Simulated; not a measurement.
# PBO4, BLYP: a self-consistent calculation at fixed positions

Program: an electronic-structure code (development build), plane waves with its own PAW datasets. The cell is strained, with displaced atoms. It was generated, and needn't be a real material.

## Input

Lengths are in Å, energies in eV and positions fractional. Keys for the starting density, mixing and convergence are left out.

```yaml
crystal:
  lattice:
    - [-0.002316, 4.331497, -0.000926]
    - [4.334941, -0.002316, 0.001595]
    - [2.16509, 2.1653, -3.334052]
  atoms:
    - { symbol: P, position: [0.992909, 0.000567, 0.004948] }
    - { symbol: B, position: [0.754775, 0.256072, 0.499233] }
    - { symbol: O, position: [0.386626, 0.271546, 0.732314] }
    - { symbol: O, position: [0.730401, 0.131024, 0.254004] }
    - { symbol: O, position: [0.862524, 0.987626, 0.739649] }
    - { symbol: O, position: [0.010167, 0.603181, 0.265976] }
kpoints:
  mp_grid: { grid: [5, 5, 5], shift: [0.0, 0.0, 0.0] }
magnetization:
  spin_polarized: false
scf:
  occupations: { method: fermi_dirac }
  lower_state_search: "off"
hamiltonian:
  pseudopotentials: { kind: paw }
  xc: blyp
basis:
  ecutwfc: 420
```

## Result

- Free energy: -3197.0880 eV per cell, -532.8480 eV per atom (its zero depends on the PAW datasets)
- Energy extrapolated to zero smearing: -3197.0880 eV per cell
- Valence electrons: 32
- k-points at the start of the run: 63
- Spin: not polarised

Electrons near each atom are the smooth valence density's integral over a sphere (radii in Å: P 1.39, B 1.15, O 0.95). The spheres may overlap, only waves up to 11 Å⁻¹ are summed, and the values aren't ionic charges.

| Atom | Electrons |
|---|---|
| P 1 | 9.36 |
| B 2 | 5.34 |
| O 3 | 6.04 |
| O 4 | 6.06 |
| O 5 | 6.04 |
| O 6 | 6.05 |

Long-wave Fourier components of the smooth valence density, as its integral over the cell times exp(-iG·r), in electrons:

| h k l | d, Å | Re | Im |
|---|---|---|---|
| 0 1 0 | 3.636 | 5.69 | -6.60 |
| 0 1 1 | 3.633 | 6.01 | 6.48 |
| 1 0 1 | 3.633 | 5.80 | -6.19 |
| 1 0 0 | 3.632 | 5.90 | 6.63 |
| 0 0 1 | 3.334 | -0.89 | -0.06 |
| 1 -1 0 | 3.066 | -0.45 | 0.45 |
| 1 1 1 | 3.062 | -0.24 | -0.26 |
| 1 -1 1 | 2.258 | 1.15 | 11.4 |
| 1 -1 -1 | 2.256 | 1.21 | -10.8 |
| 1 1 0 | 2.256 | 1.01 | 11.0 |
| 1 1 2 | 2.255 | 1.88 | -11.2 |
| 0 2 1 | 2.167 | -6.86 | -0.38 |
| 2 0 1 | 2.166 | -7.06 | -0.64 |
| 0 1 -1 | 1.979 | -2.01 | -2.39 |

This state isn't known to be the ground state.
